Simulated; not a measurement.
# V4O6, r2SCAN: a self-consistent calculation at fixed positions

Program: an electronic-structure code (development build), plane waves with its own PAW datasets. The cell matches entry 1011066 of the Crystallography Open Database, at 1.000 times its volume per atom.

## Input

Lengths are in Å, energies in eV and positions fractional. Keys for the starting density, mixing and convergence are left out.

```yaml
crystal:
  lattice:
    - [5.46, 0.0, 0.0]
    - [3.22317, 4.40713, 0.0]
    - [3.22317, 1.63591, 4.09226]
  atoms:
    - { symbol: V, position: [0.1, 0.1, 0.1] }
    - { symbol: V, position: [0.4, 0.4, 0.4] }
    - { symbol: V, position: [0.9, 0.9, 0.9] }
    - { symbol: V, position: [0.6, 0.6, 0.6] }
    - { symbol: O, position: [0.7, 0.8, 0.25] }
    - { symbol: O, position: [0.25, 0.7, 0.8] }
    - { symbol: O, position: [0.8, 0.25, 0.7] }
    - { symbol: O, position: [0.3, 0.2, 0.75] }
    - { symbol: O, position: [0.75, 0.3, 0.2] }
    - { symbol: O, position: [0.2, 0.75, 0.3] }
kpoints:
  mp_grid: { grid: [5, 5, 5], shift: [0.0, 0.0, 0.0] }
magnetization:
  spin_polarized: false
scf:
  occupations: { method: fermi_dirac }
  lower_state_search: "off"
hamiltonian:
  pseudopotentials: { kind: paw }
  xc: r2scan
basis:
  ecutwfc: 500
```

## Result

- Free energy: -15054.3837 eV per cell, -1505.4384 eV per atom (its zero depends on the PAW datasets)
- Energy extrapolated to zero smearing: -15054.2921 eV per cell
- Valence electrons: 88
- k-points at the start of the run: 19
- Spin: not polarised

Electrons near each atom are the smooth valence density's integral over a sphere (radii in Å: V 1.40, O 0.95). The spheres may overlap, only waves up to 11 Å⁻¹ are summed, and the values aren't ionic charges.

| Atom | Electrons |
|---|---|
| V 1 | 17.76 |
| V 2 | 17.76 |
| V 3 | 17.76 |
| V 4 | 17.76 |
| O 5 | 6.61 |
| O 6 | 6.61 |
| O 7 | 6.61 |
| O 8 | 6.61 |
| O 9 | 6.61 |
| O 10 | 6.61 |

Long-wave Fourier components of the smooth valence density, as its integral over the cell times exp(-iG·r), in electrons:

| h k l | d, Å | Re | Im |
|---|---|---|---|
| 0 1 1 | 3.649 | 20.8 | 0.00 |
| 1 0 1 | 3.649 | 20.8 | 0.00 |
| 1 1 0 | 3.649 | 20.8 | 0.00 |
| 1 1 2 | 2.705 | -32.5 | 0.00 |
| 1 2 1 | 2.705 | -32.5 | 0.00 |
| 2 1 1 | 2.705 | -32.5 | 0.00 |
| 0 1 -1 | 2.471 | 20.6 | 0.00 |
| 1 0 -1 | 2.471 | 20.6 | 0.00 |
| 1 -1 0 | 2.471 | 20.6 | 0.00 |
| 2 2 2 | 2.328 | -44.1 | 0.00 |
| 0 1 2 | 2.183 | -8.41 | 0.00 |
| 0 2 1 | 2.183 | 8.41 | 0.00 |
| 1 0 2 | 2.183 | 8.41 | 0.00 |
| 1 2 0 | 2.183 | -8.41 | 0.00 |

This state isn't known to be the ground state.
